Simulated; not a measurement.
# Hg4Sm2B4, PBE +U: a self-consistent calculation at fixed positions

Program: an electronic-structure code (development build), plane waves with its own PAW datasets. The cell is a known structure type with other elements put in, at an estimated volume. It was generated, and needn't be a real material.

## Input

Lengths are in Å, energies in eV and positions fractional. Keys for the starting density, mixing and convergence are left out.

```yaml
crystal:
  lattice:
    - [2.01944471, 6.05833414, -5.45811229]
    - [4.03888943, 0.0, 0.0]
    - [-2.01944471, 2.01944471, 5.45811229]
  atoms:
    - { symbol: Hg, position: [0.125, 0.25, 0.625], spin: 0.0 }
    - { symbol: Hg, position: [0.625, 0.25, 0.125], spin: 0.0 }
    - { symbol: Hg, position: [0.375, 0.75, 0.875], spin: 0.0 }
    - { symbol: Hg, position: [0.875, 0.75, 0.375], spin: 0.0 }
    - { symbol: Sm, position: [0.0, 0.0, 0.0], spin: 5.0 }
    - { symbol: Sm, position: [0.5, 0.0, 0.5], spin: -5.0 }
    - { symbol: B, position: [0.3125, 0.375, 0.0625], spin: 0.0 }
    - { symbol: B, position: [0.8125, 0.375, 0.5625], spin: 0.0 }
    - { symbol: B, position: [0.1875, 0.625, 0.4375], spin: 0.0 }
    - { symbol: B, position: [0.6875, 0.625, 0.9375], spin: 0.0 }
kpoints:
  mp_grid: { grid: [3, 5, 4], shift: [0.5, 0.5, 0.0] }
magnetization:
  spin_polarized: true
scf:
  occupations: { method: fermi_dirac, width: 0.0343 }
hamiltonian:
  pseudopotentials: { kind: paw }
  xc: pbe
  hubbard:
    projectors: all-electron-ortho-atomic
    sites: [{ species: Sm, l: f, u_eff: 5.52 }]
basis:
  ecutwfc: 420
```

## Result

- Free energy: -72358.8719 eV per cell, -7235.8872 eV per atom (its zero depends on the PAW datasets)
- Energy extrapolated to zero smearing: -72358.8674 eV per cell
- Valence electrons: 124
- k-points at the start of the run: 31
- Spin: collinear
- Total spin moment of the cell: about 0.0 μB

Electrons near each atom are the smooth valence density's integral over a sphere (radii in Å: Hg 1.40, Sm 1.40, B 1.15). The spheres may overlap, only waves up to 11 Å⁻¹ are summed, and the values aren't ionic charges. The spin moments are the program's own, from other spheres that don't overlap.

| Atom | Electrons | Spin moment, μB |
|---|---|---|
| Hg 1 | 18.85 | 0.00 |
| Hg 2 | 18.85 | 0.00 |
| Hg 3 | 18.85 | 0.00 |
| Hg 4 | 18.85 | 0.00 |
| Sm 5 | 13.79 | 5.84 |
| Sm 6 | 13.79 | -5.84 |
| B 7 | 2.42 | 0.01 |
| B 8 | 2.42 | -0.01 |
| B 9 | 2.42 | -0.01 |
| B 10 | 2.42 | 0.01 |

Long-wave Fourier components of the smooth valence density, as its integral over the cell times exp(-iG·r), in electrons:

| h k l | d, Å | Re | Im |
|---|---|---|---|
| 1 0 -1 | 5.458 | -42.5 | 0.00 |
| 0 1 0 | 3.788 | 16.1 | 0.00 |
| 1 1 -1 | 3.788 | 16.1 | 0.00 |
| 2 0 0 | 3.788 | 16.1 | 0.00 |
| 1 0 1 | 3.788 | 16.1 | 0.00 |
| 2 1 0 | 2.856 | -26.2 | 0.00 |
| 1 -1 1 | 2.856 | -26.2 | 0.00 |
| 2 0 -2 | 2.729 | 57.2 | 0.00 |
| 1 -1 -1 | 2.703 | 18.9 | 0.00 |
| 2 1 -2 | 2.703 | 18.9 | 0.00 |
| 3 0 -1 | 2.703 | 18.9 | 0.00 |
| 0 0 2 | 2.703 | 18.9 | 0.00 |
| 2 -1 0 | 2.530 | 57.2 | 0.00 |
| 3 1 -1 | 2.530 | 57.2 | 0.00 |

This state isn't known to be the ground state. An open f shell has many self-consistent states, and a run often ends in a higher one.
